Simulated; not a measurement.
# O2Sn2Ba6, a composed functional: a self-consistent calculation at fixed positions

Program: an electronic-structure code (development build), plane waves with its own PAW datasets. The cell is strained, with displaced atoms. It was generated, and needn't be a real material.

## Input

Lengths are in Å, energies in eV and positions fractional. Keys for the starting density, mixing and convergence are left out.

```yaml
crystal:
  lattice:
    - [10.761032, 0.216313, 0.07244]
    - [0.108156, 5.468327, 0.061391]
    - [0.03622, 0.061391, 5.432964]
  atoms:
    - { symbol: O, position: [0.24658, 0.46561, 0.52763] }
    - { symbol: O, position: [0.738978, 0.494038, 0.517141] }
    - { symbol: Sn, position: [0.987054, 0.95121, 0.025862] }
    - { symbol: Sn, position: [0.477406, 0.992939, 0.958893] }
    - { symbol: Ba, position: [0.991718, 0.440719, 0.548814] }
    - { symbol: Ba, position: [0.498555, 0.520978, 0.575449] }
    - { symbol: Ba, position: [0.257334, 0.036854, 0.538443] }
    - { symbol: Ba, position: [0.744877, 0.974524, 0.552815] }
    - { symbol: Ba, position: [0.240062, 0.483231, 0.022937] }
    - { symbol: Ba, position: [0.741363, 0.501077, 0.978421] }
kpoints:
  mp_grid: { grid: [2, 4, 4], shift: [0.0, 0.0, 0.0] }
magnetization:
  spin_polarized: false
scf:
  occupations: { method: fermi_dirac }
  lower_state_search: "off"
hamiltonian:
  pseudopotentials: { kind: paw }
  xc:
    exchange: { pbe: { weight: 1.0, kappa: 0.848, mu: 0.2714 } }
    correlation: pbe
basis:
  ecutwfc: 420
```

## Result

- Free energy: -49293.4994 eV per cell, -4929.3499 eV per atom (its zero depends on the PAW datasets)
- Energy extrapolated to zero smearing: -49293.4785 eV per cell
- Valence electrons: 100
- k-points at the start of the run: 20
- Spin: not polarised

Electrons near each atom are the smooth valence density's integral over a sphere (radii in Å: O 0.95, Sn 1.40, Ba 1.40). The spheres may overlap, only waves up to 11 Å⁻¹ are summed, and the values aren't ionic charges.

| Atom | Electrons |
|---|---|
| O 1 | 5.64 |
| O 2 | 5.63 |
| Sn 3 | 12.23 |
| Sn 4 | 12.30 |
| Ba 5 | 7.41 |
| Ba 6 | 7.45 |
| Ba 7 | 7.49 |
| Ba 8 | 7.42 |
| Ba 9 | 7.41 |
| Ba 10 | 7.44 |

Long-wave Fourier components of the smooth valence density, as the integral over the cell of the density times exp(-iG·r), in electrons:

| h k l | d, Å | Re | Im |
|---|---|---|---|
| 1 0 0 | 10.754 | -0.84 | -0.43 |
| 0 1 0 | 5.464 | -1.44 | -0.08 |
| 0 0 1 | 5.432 | -0.26 | 11.7 |
| 2 0 0 | 5.377 | -1.78 | 3.63 |
| 1 1 0 | 4.951 | -4.61 | -1.30 |
| 1 0 1 | 4.873 | -0.76 | -6.66 |
| 1 0 -1 | 4.824 | 2.13 | 5.19 |
| 1 -1 0 | 4.795 | 3.91 | -0.85 |
| 2 1 0 | 3.911 | 19.4 | 10.4 |
| 0 1 1 | 3.896 | 19.6 | 4.46 |
| 2 0 1 | 3.846 | 19.2 | 3.78 |
| 0 1 -1 | 3.810 | 17.9 | 6.90 |
| 2 0 -1 | 3.797 | 20.2 | 2.98 |
| 2 -1 0 | 3.759 | 19.9 | 1.52 |

This state isn't known to be the ground state.
